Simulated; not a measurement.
# SiOH4, a composed functional: a self-consistent calculation at fixed positions

Program: an electronic-structure code (development build), plane waves with its own PAW datasets. The system is an isolated atom, molecule or cluster in a periodic box.

## Input

Lengths are in Å, energies in eV and positions fractional. Keys for the starting density, mixing and convergence are left out.

```yaml
crystal:
  lattice:
    - [9.360453, 0.0, 0.0]
    - [0.0, 9.862951, 0.0]
    - [0.0, 0.0, 9.657981]
  atoms:
    - { symbol: Si, position: [0.487617995, 0.459190263, 0.524117837] }
    - { symbol: O, position: [0.503380466, 0.549637637, 0.3671131] }
    - { symbol: H, position: [0.621217993, 0.395581643, 0.554234432] }
    - { symbol: H, position: [0.378782007, 0.359483813, 0.517684814] }
    - { symbol: H, position: [0.45492409, 0.554850202, 0.6328869] }
    - { symbol: H, position: [0.471557352, 0.640516187, 0.384145359] }
kpoints:
  mp_grid: { grid: [1, 1, 1], shift: [0.0, 0.0, 0.0] }
magnetization:
  spin_polarized: false
scf:
  occupations: { method: fixed }
  lower_state_search: "off"
hamiltonian:
  pseudopotentials: { kind: paw }
  xc: { exchange: r2scan, correlation: pbesol }
basis:
  ecutwfc: 500
```

## Result

- Free energy: -1276.2858 eV per cell, -212.7143 eV per atom (its zero depends on the PAW datasets)
- Valence electrons: 14
- k-points at the start of the run: 1
- Spin: not polarised

Electrons near each atom are the smooth valence density's integral over a sphere (radii in Å: Si 1.40, O 0.95, H 0.66). The spheres may overlap, only waves up to 11 Å⁻¹ are summed, and the values aren't ionic charges.

| Atom | Electrons |
|---|---|
| Si 1 | 4.47 |
| O 2 | 5.92 |
| H 3 | 0.78 |
| H 4 | 0.78 |
| H 5 | 0.77 |
| H 6 | 1.08 |

Long-wave Fourier components of the smooth valence density, as its integral over the cell times exp(-iG·r), in electrons:

| h k l | d, Å | Re | Im |
|---|---|---|---|
| 0 1 0 | 9.863 | -12.0 | 0.57 |
| 0 0 1 | 9.658 | -10.5 | -3.36 |
| 1 0 0 | 9.361 | -12.5 | -0.52 |
| 0 1 1 | 6.901 | 10.7 | 3.30 |
| 0 1 -1 | 6.901 | 7.00 | -2.89 |
| 1 1 0 | 6.790 | 10.8 | -0.66 |
| 1 -1 0 | 6.790 | 10.8 | 1.30 |
| 1 0 1 | 6.722 | 9.40 | 3.85 |
| 1 0 -1 | 6.722 | 9.18 | -2.98 |
| 1 1 1 | 5.554 | -9.67 | -3.04 |
| 1 1 -1 | 5.554 | -5.98 | 2.94 |
| 1 -1 1 | 5.554 | -6.41 | -3.71 |
| 1 -1 -1 | 5.554 | -9.60 | 2.78 |
| 0 2 0 | 4.931 | 7.29 | -1.64 |

This state isn't known to be the ground state.
